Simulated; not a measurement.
# PbSn, a composed functional: a self-consistent calculation at fixed positions

Program: an electronic-structure code (development build), plane waves with its own PAW datasets. The cell is a known structure type with other elements put in, at an estimated volume. It was generated, and needn't be a real material.

## Input

Lengths are in Å, energies in eV and positions fractional. Keys for the starting density, mixing and convergence are left out.

```yaml
crystal:
  lattice:
    - [0.0, 3.318741, 3.318741]
    - [3.318741, 0.0, 3.318741]
    - [3.318741, 3.318741, 0.0]
  atoms:
    - { symbol: Pb, position: [0.0, 0.0, 0.0] }
    - { symbol: Sn, position: [0.25, 0.25, 0.25] }
kpoints:
  mp_grid: { grid: [3, 3, 3], shift: [0, 0, 0] }
magnetization:
  spin_polarized: false
scf:
  occupations: { method: cold, width: 0.0567 }
hamiltonian:
  pseudopotentials: { kind: paw }
  xc: { exchange: pbe, correlation: pbe, exx: { coeff: 0.284 } }
basis:
  ecutwfc: 420
```

## Result

The hybrid ran on the mesh above. Its free energy and density were then corrected to a 5×5×5 mesh, by adding the change that a PBE run showed between the two meshes.

- Free energy: -17934.6615 eV per cell, -8967.3307 eV per atom (its zero depends on the PAW datasets)
- Valence electrons: 28
- k-points at the start of the run: 4
- Spin: not polarised

Electrons near each atom are the smooth valence density's integral over a sphere (radii in Å: Pb 1.40, Sn 1.40). The spheres may overlap, only waves up to 11 Å⁻¹ are summed, and the values aren't ionic charges.

| Atom | Electrons |
|---|---|
| Pb 1 | 12.13 |
| Sn 2 | 12.26 |

Long-wave Fourier components of the smooth valence density, as its integral over the cell times exp(-iG·r), in electrons:

| h k l | d, Å | Re | Im |
|---|---|---|---|
| 0 0 1 | 3.832 | 9.30 | -9.76 |
| 0 1 0 | 3.832 | 9.30 | -9.76 |
| 1 0 0 | 3.832 | 9.30 | -9.76 |
| 1 1 1 | 3.832 | 9.30 | 9.76 |
| 0 1 1 | 3.319 | -0.57 | 0.00 |
| 1 0 1 | 3.319 | -0.57 | 0.00 |
| 1 1 0 | 3.319 | -0.57 | 0.00 |
| 1 2 1 | 2.347 | 11.9 | 0.00 |
| 2 1 1 | 2.347 | 11.9 | 0.00 |
| 0 1 -1 | 2.347 | 11.9 | 0.00 |
| 1 0 -1 | 2.347 | 11.9 | 0.00 |
| 1 1 2 | 2.347 | 11.9 | 0.00 |
| 1 -1 0 | 2.347 | 11.9 | 0.00 |
| 0 1 2 | 2.001 | 4.21 | 5.19 |

This state isn't known to be the ground state.
